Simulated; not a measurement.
# DyRu2Si2, PBE: a self-consistent calculation at fixed positions

Program: an electronic-structure code (development build), plane waves with its own PAW datasets. The cell matches entry 1527149 of the Crystallography Open Database, at 1.034 times its volume per atom.

## Input

Lengths are in Å, energies in eV and positions fractional. Keys for the starting density, mixing and convergence are left out.

```yaml
crystal:
  lattice:
    - [0.0, 4.177761, 0.0]
    - [4.177761, 0.0, 0.0]
    - [2.088881, 2.088881, -4.753202]
  atoms:
    - { symbol: Dy, position: [0.0, 0.0, 0.0] }
    - { symbol: Ru, position: [0.75, 0.25, 0.5] }
    - { symbol: Ru, position: [0.25, 0.75, 0.5] }
    - { symbol: Si, position: [0.354, 0.354, 0.292] }
    - { symbol: Si, position: [0.646, 0.646, 0.708] }
kpoints:
  mp_grid: { grid: [5, 5, 4], shift: [0.0, 0.0, 0.5] }
magnetization:
  spin_polarized: false
scf:
  occupations: { method: fermi_dirac }
  lower_state_search: "off"
hamiltonian:
  pseudopotentials: { kind: paw }
  xc: pbe
basis:
  ecutwfc: 420
```

## Result

- Free energy: -23634.7015 eV per cell, -4726.9403 eV per atom (its zero depends on the PAW datasets)
- Energy extrapolated to zero smearing: -23634.2830 eV per cell
- Valence electrons: 60
- k-points at the start of the run: 30
- Spin: not polarised

Electrons near each atom are the smooth valence density's integral over a sphere (radii in Å: Dy 1.40, Ru 1.40, Si 1.40). The spheres may overlap, only waves up to 11 Å⁻¹ are summed, and the values aren't ionic charges.

| Atom | Electrons |
|---|---|
| Dy 1 | 17.88 |
| Ru 2 | 15.63 |
| Ru 3 | 15.63 |
| Si 4 | 4.11 |
| Si 5 | 4.11 |

Long-wave Fourier components of the smooth valence density, as its integral over the cell times exp(-iG·r), in electrons:

| h k l | d, Å | Re | Im |
|---|---|---|---|
| 0 0 1 | 4.753 | -11.1 | 0.00 |
| 0 1 1 | 3.825 | 12.5 | 0.00 |
| 1 0 1 | 3.825 | 12.5 | 0.00 |
| 0 1 0 | 3.825 | 12.5 | 0.00 |
| 1 0 0 | 3.825 | 12.5 | 0.00 |
| 1 1 1 | 2.954 | -4.53 | 0.00 |
| 1 -1 0 | 2.954 | -4.53 | 0.00 |
| 0 1 2 | 2.525 | 12.2 | 0.00 |
| 0 1 -1 | 2.525 | 12.2 | 0.00 |
| 1 0 2 | 2.525 | 12.2 | 0.00 |
| 1 0 -1 | 2.525 | 12.2 | 0.00 |
| 1 1 0 | 2.509 | 26.6 | 0.00 |
| 1 1 2 | 2.509 | 26.6 | 0.00 |
| 1 -1 1 | 2.509 | 26.6 | 0.00 |

This state isn't known to be the ground state.
